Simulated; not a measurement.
# BiKSe6Cs2, PBE: a self-consistent calculation at fixed positions

Program: an electronic-structure code (development build), plane waves with its own PAW datasets. The cell is a known structure type with other elements put in, at an estimated volume. It was generated, and needn't be a real material.

## Input

Lengths are in Å, energies in eV and positions fractional. Keys for the starting density, mixing and convergence are left out.

```yaml
crystal:
  lattice:
    - [0.0, 5.430765, 5.430765]
    - [5.430765, 0.0, 5.430765]
    - [5.430765, 5.430765, 0.0]
  atoms:
    - { symbol: Bi, position: [0.0, 0.0, 0.0] }
    - { symbol: K, position: [0.5, 0.5, 0.5] }
    - { symbol: Se, position: [0.765, 0.235, 0.235] }
    - { symbol: Se, position: [0.235, 0.765, 0.235] }
    - { symbol: Se, position: [0.235, 0.765, 0.765] }
    - { symbol: Se, position: [0.765, 0.235, 0.765] }
    - { symbol: Se, position: [0.235, 0.235, 0.765] }
    - { symbol: Se, position: [0.765, 0.765, 0.235] }
    - { symbol: Cs, position: [0.25, 0.25, 0.25] }
    - { symbol: Cs, position: [0.75, 0.75, 0.75] }
kpoints:
  mp_grid: { grid: [3, 3, 3], shift: [0.0, 0.0, 0.0] }
magnetization:
  spin_polarized: false
scf:
  occupations: { method: fermi_dirac }
  lower_state_search: "off"
hamiltonian:
  pseudopotentials: { kind: paw }
  xc: pbe
basis:
  ecutwfc: 420
```

## Result

- Free energy: -58091.5144 eV per cell, -5809.1514 eV per atom (its zero depends on the PAW datasets)
- Energy extrapolated to zero smearing: -58091.3623 eV per cell
- Valence electrons: 138
- k-points at the start of the run: 4
- Spin: not polarised

Electrons near each atom are the smooth valence density's integral over a sphere (radii in Å: Bi 1.40, K 1.40, Se 1.40, Cs 1.40). The spheres may overlap, only waves up to 11 Å⁻¹ are summed, and the values aren't ionic charges.

| Atom | Electrons |
|---|---|
| Bi 1 | 13.12 |
| K 2 | 8.05 |
| Se 3 | 14.93 |
| Se 4 | 14.93 |
| Se 5 | 14.93 |
| Se 6 | 14.93 |
| Se 7 | 14.93 |
| Se 8 | 14.93 |
| Cs 9 | 6.67 |
| Cs 10 | 6.67 |

Long-wave Fourier components of the smooth valence density, as its integral over the cell times exp(-iG·r), in electrons:

| h k l | d, Å | Re | Im |
|---|---|---|---|
| 0 0 1 | 6.271 | 13.1 | 0.00 |
| 0 1 0 | 6.271 | 13.1 | 0.00 |
| 1 0 0 | 6.271 | 13.1 | 0.00 |
| 1 1 1 | 6.271 | 13.1 | 0.00 |
| 0 1 1 | 5.431 | 35.2 | 0.00 |
| 1 0 1 | 5.431 | 35.2 | 0.00 |
| 1 1 0 | 5.431 | 35.2 | 0.00 |
| 0 1 -1 | 3.840 | 0.57 | 0.00 |
| 1 0 -1 | 3.840 | 0.57 | 0.00 |
| 1 1 2 | 3.840 | 0.57 | 0.00 |
| 1 2 1 | 3.840 | 0.57 | 0.00 |
| 1 -1 0 | 3.840 | 0.57 | 0.00 |
| 2 1 1 | 3.840 | 0.57 | 0.00 |
| 0 1 2 | 3.275 | 1.00 | 0.00 |

This state isn't known to be the ground state.
